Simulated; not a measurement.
# Sn2Ce4Ge4, PBE: a self-consistent calculation at fixed positions

Program: an electronic-structure code (development build), plane waves with its own PAW datasets. The cell is a known structure type with other elements put in, then strained and with its atoms displaced. It was generated, and needn't be a real material.

## Input

Lengths are in Å, energies in eV and positions fractional. Keys for the starting density, mixing and convergence are left out.

```yaml
crystal:
  lattice:
    - [8.071223, -0.122673, -0.011816]
    - [-0.122673, 7.303446, -0.07854]
    - [-0.006844, -0.045496, 4.456855]
  atoms:
    - { symbol: Sn, position: [0.980557, 0.987922, 0.025538] }
    - { symbol: Sn, position: [0.474136, 0.525322, 0.002517] }
    - { symbol: Ce, position: [0.171743, 0.65467, 0.51958] }
    - { symbol: Ce, position: [0.294534, 0.160278, 0.529514] }
    - { symbol: Ce, position: [0.84327, 0.323344, 0.472845] }
    - { symbol: Ce, position: [0.678297, 0.802717, 0.525716] }
    - { symbol: Ge, position: [0.354838, 0.892628, 0.000859] }
    - { symbol: Ge, position: [0.136758, 0.353263, 0.002139] }
    - { symbol: Ge, position: [0.610608, 0.125403, 0.972221] }
    - { symbol: Ge, position: [0.906079, 0.628596, 0.073576] }
kpoints:
  mp_grid: { grid: [3, 3, 4], shift: [0.0, 0.0, 0.0] }
magnetization:
  spin_polarized: false
scf:
  occupations: { method: fermi_dirac }
  lower_state_search: "off"
hamiltonian:
  pseudopotentials: { kind: paw }
  xc: pbe
basis:
  ecutwfc: 420
```

## Result

- Free energy: -55536.5151 eV per cell, -5553.6515 eV per atom (its zero depends on the PAW datasets)
- Energy extrapolated to zero smearing: -55536.0509 eV per cell
- Valence electrons: 132
- k-points at the start of the run: 19
- Spin: not polarised

Electrons near each atom are the smooth valence density's integral over a sphere (radii in Å: Sn 1.40, Ce 1.40, Ge 1.40). The spheres may overlap, only waves up to 11 Å⁻¹ are summed, and the values aren't ionic charges.

| Atom | Electrons |
|---|---|
| Sn 1 | 12.28 |
| Sn 2 | 12.22 |
| Ce 3 | 9.36 |
| Ce 4 | 9.35 |
| Ce 5 | 9.30 |
| Ce 6 | 9.27 |
| Ge 7 | 12.97 |
| Ge 8 | 13.01 |
| Ge 9 | 12.85 |
| Ge 10 | 13.03 |

Long-wave Fourier components of the smooth valence density, as its integral over the cell times exp(-iG·r), in electrons:

| h k l | d, Å | Re | Im |
|---|---|---|---|
| 1 0 0 | 8.068 | 4.68 | -6.30 |
| 0 1 0 | 7.300 | 1.11 | 1.19 |
| 1 -1 0 | 5.501 | -6.52 | 1.72 |
| 1 1 0 | 5.329 | -10.8 | 0.91 |
| 0 0 1 | 4.456 | 36.7 | -3.04 |
| 2 0 0 | 4.034 | 4.82 | 3.65 |
| 1 0 -1 | 3.906 | -5.26 | 3.85 |
| 1 0 1 | 3.895 | 1.59 | -12.4 |
| 0 1 -1 | 3.840 | 0.38 | -4.84 |
| 0 1 1 | 3.768 | 7.00 | 3.94 |
| 0 2 0 | 3.650 | 4.13 | -4.85 |
| 2 -1 0 | 3.580 | 10.8 | -3.31 |
| 1 -1 1 | 3.486 | -2.63 | -1.18 |
| 2 1 0 | 3.484 | -17.6 | 3.40 |

This state isn't known to be the ground state.
